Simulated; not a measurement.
# Bi2Sb4S8Cl2, PBE: a self-consistent calculation at fixed positions

Program: an electronic-structure code (development build), plane waves with its own PAW datasets. The cell is a known structure type with other elements put in, then strained and with its atoms displaced. It was generated, and needn't be a real material.

## Input

Lengths are in Å, energies in eV and positions fractional. Keys for the starting density, mixing and convergence are left out.

```yaml
crystal:
  lattice:
    - [0.006143, 3.870939, 0.005513]
    - [10.024347, -1.91962, 0.003021]
    - [-4.635295, 1.913601, -10.228026]
  atoms:
    - { symbol: Bi, position: [0.228946, 0.862129, 0.538296] }
    - { symbol: Bi, position: [0.791596, 0.116956, 0.441446] }
    - { symbol: Sb, position: [0.471273, 0.691835, 0.786592] }
    - { symbol: Sb, position: [0.462124, 0.312816, 0.241617] }
    - { symbol: Sb, position: [0.789372, 0.692758, 0.094452] }
    - { symbol: Sb, position: [0.203439, 0.335515, 0.928786] }
    - { symbol: S, position: [0.184942, 0.467921, 0.112986] }
    - { symbol: S, position: [0.832586, 0.500726, 0.84521] }
    - { symbol: S, position: [0.476434, 0.818296, 0.986702] }
    - { symbol: S, position: [0.604314, 0.173607, 0.967965] }
    - { symbol: S, position: [0.094667, 0.880551, 0.783271] }
    - { symbol: S, position: [0.934713, 0.158184, 0.222713] }
    - { symbol: Cl, position: [0.67139, 0.683864, 0.449222] }
    - { symbol: Cl, position: [0.369751, 0.304323, 0.521327] }
    - { symbol: S, position: [0.266103, 0.93267, 0.361601] }
    - { symbol: S, position: [0.639954, 0.04132, 0.639056] }
kpoints:
  mp_grid: { grid: [5, 2, 2], shift: [0.0, 0.5, 0.5] }
magnetization:
  spin_polarized: false
scf:
  occupations: { method: fermi_dirac }
  lower_state_search: "off"
hamiltonian:
  pseudopotentials: { kind: paw }
  xc: pbe
basis:
  ecutwfc: 420
```

## Result

- Free energy: -60103.5631 eV per cell, -3756.4727 eV per atom (its zero depends on the PAW datasets)
- Energy extrapolated to zero smearing: -60103.5361 eV per cell
- Valence electrons: 152
- k-points at the start of the run: 10
- Spin: not polarised

Electrons near each atom are the smooth valence density's integral over a sphere (radii in Å: Bi 1.40, Sb 1.40, S 1.32, Cl 1.28). The spheres may overlap, only waves up to 11 Å⁻¹ are summed, and the values aren't ionic charges.

| Atom | Electrons |
|---|---|
| Bi 1 | 13.18 |
| Bi 2 | 12.91 |
| Sb 3 | 13.27 |
| Sb 4 | 13.01 |
| Sb 5 | 12.78 |
| Sb 6 | 13.54 |
| S 7 | 5.83 |
| S 8 | 5.21 |
| S 9 | 5.57 |
| S 10 | 5.17 |
| S 11 | 5.21 |
| S 12 | 5.46 |
| Cl 13 | 6.32 |
| Cl 14 | 6.29 |
| S 15 | 5.56 |
| S 16 | 5.58 |

Long-wave Fourier components of the smooth valence density, as its integral over the cell times exp(-iG·r), in electrons:

| h k l | d, Å | Re | Im |
|---|---|---|---|
| 0 0 1 | 10.228 | 2.33 | -2.31 |
| 0 1 0 | 9.130 | 3.31 | 1.33 |
| 0 1 -1 | 8.873 | -11.3 | -0.15 |
| 0 1 1 | 5.734 | -48.5 | -0.08 |
| 0 1 -2 | 5.545 | -1.17 | -0.02 |
| 0 0 2 | 5.114 | 15.6 | 9.22 |
| 0 2 -1 | 5.010 | -7.26 | -2.78 |
| 0 2 0 | 4.565 | -30.7 | 5.13 |
| 0 2 -2 | 4.437 | -3.05 | 3.81 |
| 0 1 2 | 3.837 | 19.5 | 0.96 |
| 1 0 0 | 3.785 | -15.9 | -3.78 |
| 1 -1 1 | 3.779 | 0.71 | -1.88 |
| 0 1 -3 | 3.741 | -26.7 | -7.32 |
| 1 -1 0 | 3.668 | 10.4 | 4.33 |

This state isn't known to be the ground state.
